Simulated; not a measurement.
# S2Ge2Mo2, r2SCANh: a self-consistent calculation at fixed positions

Program: an electronic-structure code (development build), plane waves with its own PAW datasets. The cell is a known structure type with other elements put in, at an estimated volume. It was generated, and needn't be a real material.

## Input

Lengths are in Å, energies in eV and positions fractional. Keys for the starting density, mixing and convergence are left out.

```yaml
crystal:
  lattice:
    - [3.48968, 0.0, 0.0]
    - [0.0, 3.48968, 0.0]
    - [0.0, 0.0, 7.754845]
  atoms:
    - { symbol: S, position: [0.0, 0.5, 0.618] }
    - { symbol: S, position: [0.5, 0.0, 0.382] }
    - { symbol: Ge, position: [0.0, 0.0, 0.0] }
    - { symbol: Ge, position: [0.5, 0.5, 0.0] }
    - { symbol: Mo, position: [0.0, 0.5, 0.267] }
    - { symbol: Mo, position: [0.5, 0.0, 0.733] }
kpoints:
  mp_grid: { grid: [3, 3, 1], shift: [0, 0, 0] }
magnetization:
  spin_polarized: false
scf:
  occupations: { method: fermi_dirac, width: 0.128 }
hamiltonian:
  pseudopotentials: { kind: paw }
  xc: r2scanh
basis:
  ecutwfc: 500
```

## Result

The hybrid ran on the mesh above. Its free energy and density were then corrected to a 5×5×3 mesh, by adding the change that an r2SCAN run showed between the two meshes.

- Free energy: -20350.4350 eV per cell, -3391.7392 eV per atom (its zero depends on the PAW datasets)
- Valence electrons: 68
- k-points at the start of the run: 3
- Spin: not polarised

Electrons near each atom are the smooth valence density's integral over a sphere (radii in Å: S 1.32, Ge 1.40, Mo 1.40). The spheres may overlap, only waves up to 11 Å⁻¹ are summed, and the values aren't ionic charges.

| Atom | Electrons |
|---|---|
| S 1 | 5.42 |
| S 2 | 5.42 |
| Ge 3 | 13.47 |
| Ge 4 | 13.47 |
| Mo 5 | 12.54 |
| Mo 6 | 12.54 |

Long-wave Fourier components of the smooth valence density, as its integral over the cell times exp(-iG·r), in electrons:

| h k l | d, Å | Re | Im |
|---|---|---|---|
| 0 0 1 | 7.755 | 15.6 | 0.00 |
| 0 0 2 | 3.877 | 3.82 | 0.00 |
| 0 1 1 | 3.182 | 0.00 | 12.4 |
| 0 1 -1 | 3.182 | 0.00 | -12.4 |
| 1 0 1 | 3.182 | 0.00 | -12.4 |
| 1 0 -1 | 3.182 | 0.00 | 12.4 |
| 0 1 2 | 2.594 | 0.00 | 1.28 |
| 0 1 -2 | 2.594 | 0.00 | -1.28 |
| 1 0 2 | 2.594 | 0.00 | -1.28 |
| 1 0 -2 | 2.594 | 0.00 | 1.28 |
| 0 0 3 | 2.585 | 23.7 | 0.00 |
| 1 1 0 | 2.468 | 1.59 | 0.00 |
| 1 -1 0 | 2.468 | 1.59 | 0.00 |
| 1 1 1 | 2.351 | 19.9 | 0.00 |

This state isn't known to be the ground state.
